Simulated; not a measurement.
# Ti2Mn4O8, a composed functional: a self-consistent calculation at fixed positions

Program: an electronic-structure code (development build), plane waves with its own PAW datasets. The cell matches entry 9005232 of the Crystallography Open Database, at 0.990 times its volume per atom.

## Input

Lengths are in Å, energies in eV and positions fractional. Keys for the starting density, mixing and convergence are left out.

```yaml
crystal:
  lattice:
    - [0.0, 4.324602, 4.324602]
    - [4.324602, 0.0, 4.324602]
    - [4.324602, 4.324602, 0.0]
  atoms:
    - { symbol: Ti, position: [0.125, 0.125, 0.125] }
    - { symbol: Ti, position: [0.875, 0.875, 0.875] }
    - { symbol: Mn, position: [0.5, 0.5, 0.5] }
    - { symbol: Mn, position: [0.0, 0.5, 0.5] }
    - { symbol: Mn, position: [0.5, 0.5, 0.0] }
    - { symbol: Mn, position: [0.5, 0.0, 0.5] }
    - { symbol: O, position: [0.2611, 0.2611, 0.2611] }
    - { symbol: O, position: [0.2833, 0.7389, 0.7389] }
    - { symbol: O, position: [0.2611, 0.2611, 0.7167] }
    - { symbol: O, position: [0.7389, 0.2833, 0.7389] }
    - { symbol: O, position: [0.7167, 0.2611, 0.2611] }
    - { symbol: O, position: [0.7389, 0.7389, 0.7389] }
    - { symbol: O, position: [0.2611, 0.7167, 0.2611] }
    - { symbol: O, position: [0.7389, 0.7389, 0.2833] }
kpoints:
  mp_grid: { grid: [4, 4, 4], shift: [0.0, 0.0, 0.0] }
magnetization:
  spin_polarized: false
scf:
  occupations: { method: cold, width: 0.0456 }
  lower_state_search: "off"
hamiltonian:
  pseudopotentials: { kind: paw }
  xc:
    exchange: { pbe: { weight: 1.0, kappa: 1.251, mu: 0.2768 } }
    correlation: { pbe: { weight: 1.0, beta: 0.0593 } }
basis:
  ecutwfc: 420
```

## Result

- Free energy: -25335.0393 eV per cell, -1809.6457 eV per atom (its zero depends on the PAW datasets)
- Energy extrapolated to zero smearing: -25335.0393 eV per cell
- Valence electrons: 132
- k-points at the start of the run: 8
- Spin: not polarised

Electrons near each atom are the smooth valence density's integral over a sphere (radii in Å: Ti 1.40, Mn 1.40, O 0.95). The spheres may overlap, only waves up to 11 Å⁻¹ are summed, and the values aren't ionic charges.

| Atom | Electrons |
|---|---|
| Ti 1 | 11.04 |
| Ti 2 | 11.04 |
| Mn 3 | 14.76 |
| Mn 4 | 14.76 |
| Mn 5 | 14.76 |
| Mn 6 | 14.76 |
| O 7 | 5.69 |
| O 8 | 5.69 |
| O 9 | 5.69 |
| O 10 | 5.69 |
| O 11 | 5.69 |
| O 12 | 5.69 |
| O 13 | 5.69 |
| O 14 | 5.69 |

Long-wave Fourier components of the smooth valence density, as its integral over the cell times exp(-iG·r), in electrons:

| h k l | d, Å | Re | Im |
|---|---|---|---|
| 0 0 1 | 4.994 | -16.7 | 0.00 |
| 0 1 0 | 4.994 | -16.7 | 0.00 |
| 1 0 0 | 4.994 | -16.7 | 0.00 |
| 1 1 1 | 4.994 | 16.7 | 0.00 |
| 0 1 -1 | 3.058 | 15.3 | 0.00 |
| 1 0 -1 | 3.058 | 15.3 | 0.00 |
| 1 1 2 | 3.058 | -15.3 | 0.00 |
| 1 2 1 | 3.058 | -15.3 | 0.00 |
| 1 -1 0 | 3.058 | 15.3 | 0.00 |
| 2 1 1 | 3.058 | -15.3 | 0.00 |
| 0 1 2 | 2.608 | -27.0 | 0.00 |
| 0 2 1 | 2.608 | -27.0 | 0.00 |
| 1 0 2 | 2.608 | -27.0 | 0.00 |
| 1 1 -1 | 2.608 | 27.0 | 0.00 |

This state isn't known to be the ground state.
